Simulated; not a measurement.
# Fe2O5Ba2, r2SCAN: a self-consistent calculation at fixed positions

Program: an electronic-structure code (development build), plane waves with its own PAW datasets. The cell is a crystal's, with a point defect. It was generated, and needn't be a real material.

## Input

Lengths are in Å, energies in eV and positions fractional. Keys for the starting density, mixing and convergence are left out.

```yaml
crystal:
  lattice:
    - [7.89922, 0.135914, -0.074138]
    - [0.067957, 4.024453, -0.030396]
    - [-0.037069, -0.030396, 3.889426]
  atoms:
    - { symbol: Fe, position: [0.262116, 0.486837, 0.506888] }
    - { symbol: Fe, position: [0.756521, 0.480736, 0.474562] }
    - { symbol: O, position: [0.26389, 0.515954, 0.02158] }
    - { symbol: O, position: [0.996747, 0.499939, 0.470766] }
    - { symbol: O, position: [0.503589, 0.530385, 0.448274] }
    - { symbol: O, position: [0.257114, 0.029799, 0.542384] }
    - { symbol: O, position: [0.765598, 0.9602, 0.489935] }
    - { symbol: Ba, position: [0.98688, 0.920627, 0.974332] }
    - { symbol: Ba, position: [0.484814, 0.985355, 0.993195] }
kpoints:
  mp_grid: { grid: [3, 5, 5], shift: [0.0, 0.0, 0.5] }
magnetization:
  spin_polarized: false
scf:
  occupations: { method: fermi_dirac }
  lower_state_search: "off"
hamiltonian:
  pseudopotentials: { kind: paw }
  xc: r2scan
total_charge: 1
basis:
  ecutwfc: 500
```

## Result

- Free energy: -23756.2059 eV per cell, -2639.5784 eV per atom (its zero depends on the PAW datasets)
- Energy extrapolated to zero smearing: -23756.0132 eV per cell
- Valence electrons: 81
- k-points at the start of the run: 38
- Spin: not polarised

Electrons near each atom are the smooth valence density's integral over a sphere (radii in Å: Fe 1.40, O 0.95, Ba 1.40). The spheres may overlap, only waves up to 11 Å⁻¹ are summed, and the values aren't ionic charges.

| Atom | Electrons |
|---|---|
| Fe 1 | 16.24 |
| Fe 2 | 15.79 |
| O 3 | 5.63 |
| O 4 | 5.61 |
| O 5 | 5.61 |
| O 6 | 5.62 |
| O 7 | 5.61 |
| Ba 8 | 7.41 |
| Ba 9 | 7.42 |

Long-wave Fourier components of the smooth valence density, as its integral over the cell times exp(-iG·r), in electrons:

| h k l | d, Å | Re | Im |
|---|---|---|---|
| 1 0 0 | 7.895 | -0.71 | -5.64 |
| 0 1 0 | 4.022 | -20.8 | 2.22 |
| 2 0 0 | 3.947 | -20.0 | 7.15 |
| 0 0 1 | 3.889 | -29.9 | -2.67 |
| 1 1 0 | 3.634 | -0.91 | 5.48 |
| 1 -1 0 | 3.536 | 1.85 | 3.47 |
| 1 0 -1 | 3.514 | -3.91 | -6.27 |
| 1 0 1 | 3.463 | 2.88 | -4.18 |
| 2 1 0 | 2.866 | 14.5 | 3.08 |
| 0 1 -1 | 2.817 | 22.6 | -2.06 |
| 2 0 -1 | 2.796 | 23.0 | -1.36 |
| 0 1 1 | 2.775 | 22.7 | 8.51 |
| 2 -1 0 | 2.771 | 14.5 | -5.07 |
| 2 0 1 | 2.745 | 22.6 | -2.51 |

This state isn't known to be the ground state.
